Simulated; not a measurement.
# Se4Lu2Ag2, r2SCAN: a self-consistent calculation at fixed positions

Program: an electronic-structure code (development build), plane waves with its own PAW datasets. The cell is a known structure type with other elements put in, at an estimated volume. It was generated, and needn't be a real material.

## Input

Lengths are in Å, energies in eV and positions fractional. Keys for the starting density, mixing and convergence are left out.

```yaml
crystal:
  lattice:
    - [0.0, 7.977281, 0.0]
    - [7.977281, 0.0, 0.0]
    - [3.988641, 3.988641, -6.199572]
  atoms:
    - { symbol: Se, position: [0.77, 0.77, 0.46] }
    - { symbol: Se, position: [0.52, 0.02, 0.96] }
    - { symbol: Lu, position: [0.0, 0.0, 0.0] }
    - { symbol: Lu, position: [0.75, 0.25, 0.5] }
    - { symbol: Ag, position: [0.54, 0.54, 0.92] }
    - { symbol: Ag, position: [0.29, 0.79, 0.42] }
    - { symbol: Se, position: [0.23, 0.23, 0.54] }
    - { symbol: Se, position: [0.98, 0.48, 0.04] }
kpoints:
  mp_grid: { grid: [3, 3, 3], shift: [0.0, 0.0, 0.5] }
magnetization:
  spin_polarized: false
scf:
  occupations: { method: cold, width: 0.1013 }
  lower_state_search: "off"
hamiltonian:
  pseudopotentials: { kind: paw }
  xc: r2scan
basis:
  ecutwfc: 500
```

## Result

- Free energy: -66607.3593 eV per cell, -8325.9199 eV per atom (its zero depends on the PAW datasets)
- Energy extrapolated to zero smearing: -66607.3593 eV per cell
- Valence electrons: 152
- k-points at the start of the run: 6
- Spin: not polarised

Electrons near each atom are the smooth valence density's integral over a sphere (radii in Å: Se 1.40, Lu 1.40, Ag 1.40). The spheres may overlap, only waves up to 11 Å⁻¹ are summed, and the values aren't ionic charges.

| Atom | Electrons |
|---|---|
| Se 1 | 14.87 |
| Se 2 | 14.87 |
| Lu 3 | 22.44 |
| Lu 4 | 22.44 |
| Ag 5 | 17.69 |
| Ag 6 | 17.69 |
| Se 7 | 14.83 |
| Se 8 | 14.83 |

Long-wave Fourier components of the smooth valence density, as its integral over the cell times exp(-iG·r), in electrons:

| h k l | d, Å | Re | Im |
|---|---|---|---|
| 0 1 0 | 6.709 | 13.6 | -5.12 |
| 0 1 1 | 6.709 | 13.6 | 5.12 |
| 1 0 0 | 6.709 | 5.12 | 13.6 |
| 1 0 1 | 6.709 | 5.12 | -13.6 |
| 1 1 0 | 4.172 | 15.4 | -14.7 |
| 1 1 2 | 4.172 | 15.4 | 14.7 |
| 1 -1 1 | 4.172 | 15.4 | 14.7 |
| 1 -1 -1 | 4.172 | 15.4 | -14.7 |
| 0 2 1 | 3.989 | 120 | 0.00 |
| 2 0 1 | 3.989 | 120 | 0.00 |
| 0 1 2 | 3.670 | -10.7 | -8.82 |
| 0 1 -1 | 3.670 | -10.7 | 8.82 |
| 1 0 2 | 3.670 | 8.82 | -10.7 |
| 1 0 -1 | 3.670 | 8.82 | 10.7 |

This state isn't known to be the ground state.
